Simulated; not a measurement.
# Tl2O4Br2Dy2, LDA +U: a self-consistent calculation at fixed positions

Program: an electronic-structure code (development build), plane waves with its own PAW datasets. The cell is a known structure type with other elements put in, at an estimated volume. It was generated, and needn't be a real material.

## Input

Lengths are in Å, energies in eV and positions fractional. Keys for the starting density, mixing and convergence are left out.

```yaml
crystal:
  lattice:
    - [5.6794813, 0.0, 0.0]
    - [2.83974115, -6.3143317, 0.0]
    - [0.0, 0.0, -5.5597393]
  atoms:
    - { symbol: Tl, position: [0.0796, 0.8408, 0.75] }
    - { symbol: Tl, position: [0.9204, 0.1592, 0.25] }
    - { symbol: O, position: [0.247, 0.0, 0.0] }
    - { symbol: O, position: [0.753, 0.0, 0.5] }
    - { symbol: O, position: [0.753, 0.0, 0.0] }
    - { symbol: O, position: [0.247, 0.0, 0.5] }
    - { symbol: Br, position: [0.7456, 0.5088, 0.75] }
    - { symbol: Br, position: [0.2544, 0.4912, 0.25] }
    - { symbol: Dy, position: [0.3943, 0.2114, 0.75], spin: 5.0 }
    - { symbol: Dy, position: [0.6057, 0.7886, 0.25], spin: 5.0 }
kpoints:
  mp_grid: { grid: [4, 3, 3], shift: [0.5, 0.0, 0.0] }
magnetization:
  spin_polarized: true
scf:
  occupations: { method: fermi_dirac }
hamiltonian:
  pseudopotentials: { kind: paw }
  xc: lda
  hubbard:
    projectors: all-electron-ortho-atomic
    sites:
      - { species: Dy, l: f, u_eff: 3.32 }
      - { species: O, l: p, u_eff: 0.0 }
    v: [{ species: [Dy, O], l: [f, p], v: 0.4, r_cut: 2.885 }]
basis:
  ecutwfc: 420
```

## Result

- Free energy: -50688.2502 eV per cell, -5068.8250 eV per atom (its zero depends on the PAW datasets)
- Energy extrapolated to zero smearing: -50688.1654 eV per cell
- Valence electrons: 104
- k-points at the start of the run: 18 (the crystal's symmetry wasn't imposed)
- Spin: collinear
- Total spin moment of the cell: about 9.8 μB

Electrons near each atom are the smooth valence density's integral over a sphere (radii in Å: Tl 1.40, O 0.95, Br 1.40, Dy 1.40). The spheres may overlap, only waves up to 11 Å⁻¹ are summed, and the values aren't ionic charges. The spin moments are the program's own, from other spheres that don't overlap.

| Atom | Electrons | Spin moment, μB |
|---|---|---|
| Tl 1 | 11.39 | 0.00 |
| Tl 2 | 11.39 | 0.00 |
| O 3 | 5.60 | 0.00 |
| O 4 | 5.60 | 0.00 |
| O 5 | 5.60 | 0.00 |
| O 6 | 5.60 | 0.00 |
| Br 7 | 6.02 | -0.01 |
| Br 8 | 6.02 | -0.01 |
| Dy 9 | 17.61 | 4.82 |
| Dy 10 | 17.61 | 4.82 |

Long-wave Fourier components of the smooth valence density, as its integral over the cell times exp(-iG·r), in electrons:

| h k l | d, Å | Re | Im |
|---|---|---|---|
| 0 1 0 | 6.314 | 31.6 | 0.00 |
| 1 1 0 | 5.180 | -7.89 | 0.00 |
| 1 0 0 | 5.180 | -7.89 | 0.00 |
| 0 1 1 | 4.173 | 13.4 | 0.00 |
| 0 1 -1 | 4.173 | -13.4 | 0.00 |
| 1 1 1 | 3.790 | -17.8 | 0.00 |
| 1 1 -1 | 3.790 | 17.8 | 0.00 |
| 1 0 1 | 3.790 | 17.8 | 0.00 |
| 1 0 -1 | 3.790 | -17.8 | 0.00 |
| 1 2 0 | 3.382 | 12.8 | 0.00 |
| 1 -1 0 | 3.382 | 12.8 | 0.00 |
| 0 2 0 | 3.157 | -4.32 | 0.00 |
| 1 2 1 | 2.889 | -40.8 | 0.00 |
| 1 2 -1 | 2.889 | 40.8 | 0.00 |

This state isn't known to be the ground state. An open f shell has many self-consistent states, and a run often ends in a higher one.
